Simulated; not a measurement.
# CoGeAu2S4, PBEsol with spin-orbit coupling: a self-consistent calculation at fixed positions

Program: an electronic-structure code (development build), plane waves with its own PAW datasets. The cell is a known structure type with other elements put in, at an estimated volume. It was generated, and needn't be a real material.

## Input

Lengths are in Å, energies in eV and positions fractional. Keys for the starting density, mixing and convergence are left out.

```yaml
crystal:
  lattice:
    - [0.0, 5.360586, 0.0]
    - [5.360586, 0.0, 0.0]
    - [2.680293, 2.680293, -5.252242]
  atoms:
    - { symbol: Co, position: [0.0, 0.0, 0.0], spin: 3, spin_axis: [0.0, 1.0, 0.0] }
    - { symbol: Ge, position: [0.5, 0.5, 0.0] }
    - { symbol: Au, position: [0.75, 0.25, 0.5] }
    - { symbol: Au, position: [0.25, 0.75, 0.5] }
    - { symbol: S, position: [0.3931, 0.3931, 0.7534] }
    - { symbol: S, position: [0.6069, 0.1465, 0.2466] }
    - { symbol: S, position: [0.8535, 0.8535, 0.7534] }
    - { symbol: S, position: [0.1465, 0.6069, 0.2466] }
kpoints:
  mp_grid: { grid: [4, 4, 4], shift: [0.0, 0.0, 0.0] }
magnetization:
  noncollinear: true
  spin_orbit: true
scf:
  occupations: { method: fermi_dirac }
hamiltonian:
  pseudopotentials: { kind: paw_fr }
  xc: pbesol
basis:
  ecutwfc: 420
```

## Result

- Free energy: -38973.5343 eV per cell, -4871.6918 eV per atom (its zero depends on the PAW datasets)
- Energy extrapolated to zero smearing: -38973.4741 eV per cell
- Valence electrons: 93
- k-points at the start of the run: 26
- Spin: spinor wavefunctions
- Total spin moment of the cell: about (0.0, 2.7, 0.0) μB

Electrons near each atom are the smooth valence density's integral over a sphere (radii in Å: Co 1.39, Ge 1.40, Au 1.40, S 1.32). The spheres may overlap, only waves up to 11 Å⁻¹ are summed, and the values aren't ionic charges. The spin moments are the program's own, under a smooth weight round each atom that overlaps its neighbours', so an atom can show some of a neighbour's spin and they needn't add up to the total.

| Atom | Electrons | Spin moment (x, y, z), μB |
|---|---|---|
| Co 1 | 16.27 | 0.00, 2.00, 0.00 |
| Ge 2 | 13.65 | 0.00, 0.02, 0.00 |
| Au 3 | 18.25 | 0.00, 0.06, 0.00 |
| Au 4 | 18.25 | 0.00, 0.06, 0.00 |
| S 5 | 5.66 | 0.00, 0.07, 0.00 |
| S 6 | 5.66 | 0.00, 0.07, 0.00 |
| S 7 | 5.66 | 0.00, 0.07, 0.00 |
| S 8 | 5.66 | 0.00, 0.07, 0.00 |

Long-wave Fourier components of the smooth valence density, as its integral over the cell times exp(-iG·r), in electrons:

| h k l | d, Å | Re | Im |
|---|---|---|---|
| 0 0 1 | 5.252 | -4.41 | 0.00 |
| 0 1 0 | 4.775 | 1.62 | 0.00 |
| 0 1 1 | 4.775 | 1.62 | 0.00 |
| 1 0 0 | 4.775 | 1.62 | 0.00 |
| 1 0 1 | 4.775 | 1.62 | 0.00 |
| 1 1 1 | 3.791 | -2.93 | 0.00 |
| 1 -1 0 | 3.791 | -2.93 | 0.00 |
| 1 1 0 | 3.074 | 46.2 | 10.6 |
| 1 1 2 | 3.074 | 46.2 | -10.6 |
| 1 -1 1 | 3.074 | 46.2 | 10.6 |
| 1 -1 -1 | 3.074 | 46.2 | -10.6 |
| 0 1 2 | 2.932 | 3.81 | 0.00 |
| 0 1 -1 | 2.932 | 3.81 | 0.00 |
| 1 0 2 | 2.932 | 3.81 | 0.00 |

This state isn't known to be the ground state.
